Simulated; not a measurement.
# Ho2C4, PBE: a self-consistent calculation at fixed positions

Program: an electronic-structure code (development build), plane waves with its own PAW datasets. The cell is strained, with displaced atoms. It was generated, and needn't be a real material.

## Input

Lengths are in Å, energies in eV and positions fractional. Keys for the starting density, mixing and convergence are left out.

```yaml
crystal:
  lattice:
    - [-1.915615, 5.385331, 2.88693]
    - [3.635781, -0.067982, 0.005035]
    - [1.77965, 1.788803, -2.956275]
  atoms:
    - { symbol: Ho, position: [0.992625, 0.012666, 0.018118] }
    - { symbol: Ho, position: [0.498789, 0.997657, 0.527394] }
    - { symbol: C, position: [0.201065, 0.431542, 0.367662] }
    - { symbol: C, position: [0.699779, 0.393091, 0.908832] }
    - { symbol: C, position: [0.298583, 0.634045, 0.071924] }
    - { symbol: C, position: [0.796609, 0.584497, 0.606459] }
kpoints:
  mp_grid: { grid: [3, 6, 5], shift: [0.0, 0.5, 0.5] }
magnetization:
  spin_polarized: true
scf:
  occupations: { method: fermi_dirac }
hamiltonian:
  pseudopotentials: { kind: paw }
  xc: pbe
basis:
  ecutwfc: 420
```

## Result

- Free energy: -23641.4885 eV per cell, -3940.2481 eV per atom (its zero depends on the PAW datasets)
- Energy extrapolated to zero smearing: -23641.4084 eV per cell
- Valence electrons: 58
- k-points at the start of the run: 45
- Spin: collinear
- Total spin moment of the cell: about 7.1 μB

Electrons near each atom are the smooth valence density's integral over a sphere (radii in Å: Ho 1.40, C 1.06). The spheres may overlap, only waves up to 11 Å⁻¹ are summed, and the values aren't ionic charges. The spin moments are the program's own, from other spheres that don't overlap.

| Atom | Electrons | Spin moment, μB |
|---|---|---|
| Ho 1 | 19.03 | 3.58 |
| Ho 2 | 19.10 | 3.58 |
| C 3 | 4.62 | 0.00 |
| C 4 | 4.59 | 0.00 |
| C 5 | 4.68 | 0.00 |
| C 6 | 4.61 | -0.01 |

Long-wave Fourier components of the smooth valence density, as the integral over the cell of the density times exp(-iG·r), in electrons:

| h k l | d, Å | Re | Im |
|---|---|---|---|
| 1 0 0 | 6.070 | -0.08 | 0.72 |
| 0 0 1 | 3.469 | 0.88 | 0.80 |
| 1 -1 0 | 3.179 | -1.43 | 1.73 |
| 0 1 0 | 3.095 | 19.6 | -0.37 |
| 1 -1 -1 | 3.088 | 19.0 | 5.53 |
| 1 0 1 | 3.088 | 19.5 | -3.83 |
| 0 1 1 | 3.087 | 0.09 | -0.39 |
| 2 0 0 | 3.035 | 19.2 | 1.37 |
| 1 0 -1 | 2.941 | 28.8 | 4.30 |
| 2 -1 0 | 2.601 | 32.5 | 2.76 |
| 2 -1 -1 | 2.507 | -0.34 | 1.48 |
| 1 1 1 | 2.505 | 31.2 | -3.40 |
| 1 1 0 | 2.468 | 0.64 | -0.80 |
| 2 0 1 | 2.351 | -0.61 | 1.49 |

This state isn't known to be the ground state. An open f shell has many self-consistent states, and a run often ends in a higher one.
